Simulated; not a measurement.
# LuZn, r2SCAN with spin-orbit coupling: a self-consistent calculation at fixed positions

Program: an electronic-structure code (development build), plane waves with its own PAW datasets. The cell matches entry 1523860 of the Crystallography Open Database, at 0.990 times its volume per atom.

## Input

Lengths are in Å, energies in eV and positions fractional. Keys for the starting density, mixing and convergence are left out.

```yaml
crystal:
  lattice:
    - [3.479681, 0.0, 0.0]
    - [0.0, 3.479681, 0.0]
    - [0.0, 0.0, 3.479681]
  atoms:
    - { symbol: Lu, position: [0.0, 0.0, 0.0] }
    - { symbol: Zn, position: [0.5, 0.5, 0.5] }
kpoints:
  mp_grid: { grid: [5, 5, 5], shift: [0.0, 0.0, 0.0] }
magnetization:
  noncollinear: true
  spin_orbit: true
scf:
  occupations: { method: fermi_dirac, width: 0.0798 }
hamiltonian:
  pseudopotentials: { kind: paw_fr }
  xc: r2scan
basis:
  ecutwfc: 500
```

## Result

- Free energy: -18043.0665 eV per cell, -9021.5332 eV per atom (its zero depends on the PAW datasets)
- Energy extrapolated to zero smearing: -18043.0467 eV per cell
- Valence electrons: 37
- k-points at the start of the run: 10
- Spin: spinor wavefunctions, with every site's spin moment under 0.01 μB

Electrons near each atom are the smooth valence density's integral over a sphere (radii in Å: Lu 1.40, Zn 1.40). The spheres may overlap, only waves up to 11 Å⁻¹ are summed, and the values aren't ionic charges.

| Atom | Electrons |
|---|---|
| Lu 1 | 22.78 |
| Zn 2 | 11.31 |

Long-wave Fourier components of the smooth valence density, as its integral over the cell times exp(-iG·r), in electrons:

| h k l | d, Å | Re | Im |
|---|---|---|---|
| 0 0 1 | 3.480 | 9.39 | 0.00 |
| 0 1 0 | 3.480 | 9.39 | 0.00 |
| 1 0 0 | 3.480 | 9.39 | 0.00 |
| 0 1 1 | 2.461 | 22.5 | 0.00 |
| 0 1 -1 | 2.461 | 22.5 | 0.00 |
| 1 0 1 | 2.461 | 22.5 | 0.00 |
| 1 0 -1 | 2.461 | 22.5 | 0.00 |
| 1 1 0 | 2.461 | 22.5 | 0.00 |
| 1 -1 0 | 2.461 | 22.5 | 0.00 |
| 1 1 1 | 2.009 | 6.37 | 0.00 |
| 1 1 -1 | 2.009 | 6.37 | 0.00 |
| 1 -1 1 | 2.009 | 6.37 | 0.00 |
| 1 -1 -1 | 2.009 | 6.37 | 0.00 |
| 0 0 2 | 1.740 | 16.4 | 0.00 |

This state isn't known to be the ground state.
